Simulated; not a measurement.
# Fe2Cl6, r2SCAN: a self-consistent calculation at fixed positions

Program: an electronic-structure code (development build), plane waves with its own PAW datasets. The cell matches entry 5910097 of the Crystallography Open Database, at 1.008 times its volume per atom.

## Input

Lengths are in Å, energies in eV and positions fractional. Keys for the starting density, mixing and convergence are left out.

```yaml
crystal:
  lattice:
    - [6.706991, 0.0, 0.0]
    - [0.0, 3.292982, -4.909808]
    - [-2.605481, 2.013751, 4.909808]
  atoms:
    - { symbol: Fe, position: [0.9999, 0.3333, 0.6666] }
    - { symbol: Fe, position: [0.0001, 0.6667, 0.3334] }
    - { symbol: Cl, position: [0.231, 0.41, 0.487] }
    - { symbol: Cl, position: [0.231, 0.744, 0.154] }
    - { symbol: Cl, position: [0.231, 0.077, 0.821] }
    - { symbol: Cl, position: [0.769, 0.59, 0.513] }
    - { symbol: Cl, position: [0.769, 0.256, 0.846] }
    - { symbol: Cl, position: [0.769, 0.923, 0.179] }
kpoints:
  mp_grid: { grid: [3, 4, 4], shift: [0.5, 0.0, 0.5] }
magnetization:
  spin_polarized: false
scf:
  occupations: { method: fermi_dirac }
  lower_state_search: "off"
hamiltonian:
  pseudopotentials: { kind: paw }
  xc: r2scan
basis:
  ecutwfc: 500
```

## Result

- Free energy: -15478.0273 eV per cell, -1934.7534 eV per atom (its zero depends on the PAW datasets)
- Energy extrapolated to zero smearing: -15477.8170 eV per cell
- Valence electrons: 74
- k-points at the start of the run: 24
- Spin: not polarised

Electrons near each atom are the smooth valence density's integral over a sphere (radii in Å: Fe 1.40, Cl 1.28). The spheres may overlap, only waves up to 11 Å⁻¹ are summed, and the values aren't ionic charges.

| Atom | Electrons |
|---|---|
| Fe 1 | 15.47 |
| Fe 2 | 15.47 |
| Cl 3 | 6.17 |
| Cl 4 | 6.17 |
| Cl 5 | 6.17 |
| Cl 6 | 6.17 |
| Cl 7 | 6.17 |
| Cl 8 | 6.17 |

Long-wave Fourier components of the smooth valence density, as its integral over the cell times exp(-iG·r), in electrons:

| h k l | d, Å | Re | Im |
|---|---|---|---|
| 1 0 0 | 5.774 | 32.7 | 0.00 |
| 0 1 -1 | 4.910 | -13.7 | 0.00 |
| 1 0 -1 | 4.910 | -13.7 | 0.00 |
| 0 1 0 | 4.910 | -13.7 | 0.00 |
| 0 0 1 | 4.407 | -13.2 | 0.00 |
| 1 1 -1 | 4.407 | -13.2 | 0.00 |
| 1 -1 0 | 4.407 | -13.2 | 0.00 |
| 2 0 -1 | 3.306 | -11.8 | 0.00 |
| 1 -1 1 | 3.306 | -11.8 | 0.00 |
| 1 1 0 | 3.306 | -11.8 | 0.00 |
| 1 1 -2 | 2.956 | 12.3 | 0.00 |
| 0 2 -1 | 2.956 | 12.3 | 0.00 |
| 1 -1 -1 | 2.956 | 12.3 | 0.00 |
| 2 0 0 | 2.887 | 3.23 | 0.00 |

This state isn't known to be the ground state.
